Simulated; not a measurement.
# Ba2CdBrO2, PBE: a self-consistent calculation at fixed positions

Program: an electronic-structure code (development build), plane waves with its own PAW datasets. The cell is a known structure type with other elements put in, then strained and with its atoms displaced. It was generated, and needn't be a real material.

## Input

Lengths are in Å, energies in eV and positions fractional. Keys for the starting density, mixing and convergence are left out.

```yaml
crystal:
  lattice:
    - [4.358096, -0.029009, 0.003515]
    - [-2.20417, 3.737625, -0.01668]
    - [-2.179371, 1.216076, 9.933697]
  atoms:
    - { symbol: Ba, position: [0.75354, 0.233223, 0.239766] }
    - { symbol: Ba, position: [0.234127, 0.735495, 0.758871] }
    - { symbol: Cd, position: [0.49633, 0.497547, 0.493868] }
    - { symbol: Br, position: [0.004151, 0.006008, 0.991684] }
    - { symbol: O, position: [0.456077, 0.547563, 0.321957] }
    - { symbol: O, position: [0.537895, 0.431176, 0.685477] }
kpoints:
  mp_grid: { grid: [5, 5, 2], shift: [0.5, 0.0, 0.0] }
magnetization:
  spin_polarized: false
scf:
  occupations: { method: fermi_dirac, width: 0.0323 }
  lower_state_search: "off"
hamiltonian:
  pseudopotentials: { kind: paw }
  xc: pbe
basis:
  ecutwfc: 420
```

## Result

- Free energy: -24076.2948 eV per cell, -4012.7158 eV per atom (its zero depends on the PAW datasets)
- Energy extrapolated to zero smearing: -24076.2853 eV per cell
- Valence electrons: 59
- k-points at the start of the run: 26
- Spin: not polarised

Electrons near each atom are the smooth valence density's integral over a sphere (radii in Å: Ba 1.40, Cd 1.40, Br 1.40, O 0.95). The spheres may overlap, only waves up to 11 Å⁻¹ are summed, and the values aren't ionic charges.

| Atom | Electrons |
|---|---|
| Ba 1 | 7.39 |
| Ba 2 | 7.40 |
| Cd 3 | 19.73 |
| Br 4 | 6.11 |
| O 5 | 5.84 |
| O 6 | 5.69 |

Long-wave Fourier components of the smooth valence density, as its integral over the cell times exp(-iG·r), in electrons:

| h k l | d, Å | Re | Im |
|---|---|---|---|
| 0 0 1 | 9.940 | -16.6 | -0.24 |
| 0 0 2 | 4.970 | 2.09 | 2.07 |
| 1 -1 -1 | 3.751 | -21.3 | 0.60 |
| 1 0 0 | 3.709 | -20.4 | -0.62 |
| 0 1 0 | 3.698 | -20.6 | -1.01 |
| 1 -1 0 | 3.672 | 17.8 | 0.33 |
| 1 0 -1 | 3.629 | 15.9 | -0.59 |
| 0 1 1 | 3.605 | 16.7 | 0.23 |
| 1 -1 -2 | 3.366 | 25.1 | -1.86 |
| 0 1 -1 | 3.341 | 26.5 | 0.19 |
| 1 0 1 | 3.339 | 27.6 | 1.31 |
| 0 0 3 | 3.313 | -3.08 | -1.81 |
| 1 -1 1 | 3.202 | -8.69 | -0.59 |
| 1 0 -2 | 3.172 | -7.81 | 0.57 |

This state isn't known to be the ground state.
